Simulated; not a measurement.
# Mo8C5, r2SCAN: a self-consistent calculation at fixed positions

Program: an electronic-structure code (development build), plane waves with its own PAW datasets. The cell is a known structure type with other elements put in, at an estimated volume. It was generated, and needn't be a real material.

## Input

Lengths are in Å, energies in eV and positions fractional. Keys for the starting density, mixing and convergence are left out.

```yaml
crystal:
  lattice:
    - [8.650026, 0.0, 0.0]
    - [0.0, 2.953039, 0.0]
    - [-2.017238, 0.0, 5.667574]
  atoms:
    - { symbol: Mo, position: [0.4977, 0.5, 0.1232] }
    - { symbol: C, position: [0.3716, 0.5, 0.6553] }
    - { symbol: Mo, position: [0.7805, 0.5, 0.6113] }
    - { symbol: Mo, position: [0.5706, 0.0, 0.7939] }
    - { symbol: C, position: [0.7858, 0.5, 0.9813] }
    - { symbol: Mo, position: [0.0529, 0.5, 0.3937] }
    - { symbol: C, position: [0.9856, 0.0, 0.6236] }
    - { symbol: Mo, position: [0.3061, 0.0, 0.3569] }
    - { symbol: Mo, position: [0.7806, 0.0, 0.239] }
    - { symbol: Mo, position: [0.2468, 0.0, 0.7931] }
    - { symbol: C, position: [0.5831, 0.0, 0.4301] }
    - { symbol: C, position: [0.209, 0.5, 0.0659] }
    - { symbol: Mo, position: [0.0, 0.0, 0.0] }
kpoints:
  mp_grid: { grid: [3, 6, 3], shift: [0.5, 0.0, 0.5] }
magnetization:
  spin_polarized: false
scf:
  occupations: { method: fermi_dirac, width: 0.0816 }
  lower_state_search: "off"
hamiltonian:
  pseudopotentials: { kind: paw }
  xc: r2scan
basis:
  ecutwfc: 500
```

## Result

- Free energy: -40998.1514 eV per cell, -3153.7040 eV per atom (its zero depends on the PAW datasets)
- Energy extrapolated to zero smearing: -40998.0890 eV per cell
- Valence electrons: 132
- k-points at the start of the run: 20
- Spin: not polarised

Electrons near each atom are the smooth valence density's integral over a sphere (radii in Å: Mo 1.40, C 1.06). The spheres may overlap, only waves up to 11 Å⁻¹ are summed, and the values aren't ionic charges.

| Atom | Electrons |
|---|---|
| Mo 1 | 12.95 |
| C 2 | 4.01 |
| Mo 3 | 13.10 |
| Mo 4 | 13.15 |
| C 5 | 3.95 |
| Mo 6 | 13.10 |
| C 7 | 3.95 |
| Mo 8 | 13.11 |
| Mo 9 | 13.34 |
| Mo 10 | 13.19 |
| C 11 | 3.89 |
| C 12 | 3.90 |
| Mo 13 | 13.10 |

Long-wave Fourier components of the smooth valence density, as its integral over the cell times exp(-iG·r), in electrons:

| h k l | d, Å | Re | Im |
|---|---|---|---|
| 1 0 0 | 8.149 | 0.95 | 0.99 |
| 0 0 1 | 5.668 | 0.82 | -3.40 |
| 1 0 -1 | 5.619 | -4.32 | 4.67 |
| 2 0 0 | 4.075 | -2.82 | 0.62 |
| 1 0 1 | 4.059 | -3.09 | -4.17 |
| 2 0 -1 | 4.006 | 6.70 | 0.47 |
| 1 0 -2 | 3.008 | -1.18 | -3.59 |
| 0 1 0 | 2.953 | 12.9 | 0.00 |
| 2 0 1 | 2.882 | 13.8 | -5.61 |
| 3 0 -1 | 2.850 | 6.66 | 8.25 |
| 0 0 2 | 2.834 | -6.67 | 2.56 |
| 2 0 -2 | 2.810 | 6.39 | -0.03 |
| 1 1 0 | 2.776 | -0.50 | -5.53 |
| 1 -1 0 | 2.776 | -0.50 | -5.53 |

This state isn't known to be the ground state.
